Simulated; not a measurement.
# TiY, PBE: a self-consistent calculation at fixed positions

Program: an electronic-structure code (development build), plane waves with its own PAW datasets. The cell is a known structure type with other elements put in, at an estimated volume. It was generated, and needn't be a real material.

## Input

Lengths are in Å, energies in eV and positions fractional. Keys for the starting density, mixing and convergence are left out.

```yaml
crystal:
  lattice:
    - [3.48286, 0.0, 0.0]
    - [0.0, 3.48286, 0.0]
    - [0.0, 0.0, 3.48286]
  atoms:
    - { symbol: Ti, position: [0.0, 0.0, 0.0] }
    - { symbol: "Y", position: [0.5, 0.5, 0.5] }
kpoints:
  mp_grid: { grid: [5, 5, 5], shift: [0.0, 0.0, 0.0] }
magnetization:
  spin_polarized: false
scf:
  occupations: { method: fermi_dirac }
  lower_state_search: "off"
hamiltonian:
  pseudopotentials: { kind: paw }
  xc: pbe
basis:
  ecutwfc: 420
```

## Result

- Free energy: -6347.5153 eV per cell, -3173.7577 eV per atom (its zero depends on the PAW datasets)
- Energy extrapolated to zero smearing: -6347.4564 eV per cell
- Valence electrons: 23
- k-points at the start of the run: 10
- Spin: not polarised

Electrons near each atom are the smooth valence density's integral over a sphere (radii in Å: Ti 1.40, Y 1.40). The spheres may overlap, only waves up to 11 Å⁻¹ are summed, and the values aren't ionic charges.

| Atom | Electrons |
|---|---|
| Ti 1 | 10.86 |
| Y 2 | 9.19 |

Long-wave Fourier components of the smooth valence density, as its integral over the cell times exp(-iG·r), in electrons:

| h k l | d, Å | Re | Im |
|---|---|---|---|
| 0 0 1 | 3.483 | 1.93 | 0.00 |
| 0 1 0 | 3.483 | 1.93 | 0.00 |
| 1 0 0 | 3.483 | 1.93 | 0.00 |
| 0 1 1 | 2.463 | 10.1 | 0.00 |
| 0 1 -1 | 2.463 | 10.1 | 0.00 |
| 1 0 1 | 2.463 | 10.1 | 0.00 |
| 1 0 -1 | 2.463 | 10.1 | 0.00 |
| 1 1 0 | 2.463 | 10.1 | 0.00 |
| 1 -1 0 | 2.463 | 10.1 | 0.00 |
| 1 1 1 | 2.011 | 1.93 | 0.00 |
| 1 1 -1 | 2.011 | 1.93 | 0.00 |
| 1 -1 1 | 2.011 | 1.93 | 0.00 |
| 1 -1 -1 | 2.011 | 1.93 | 0.00 |
| 0 0 2 | 1.741 | 6.13 | 0.00 |

This state isn't known to be the ground state.
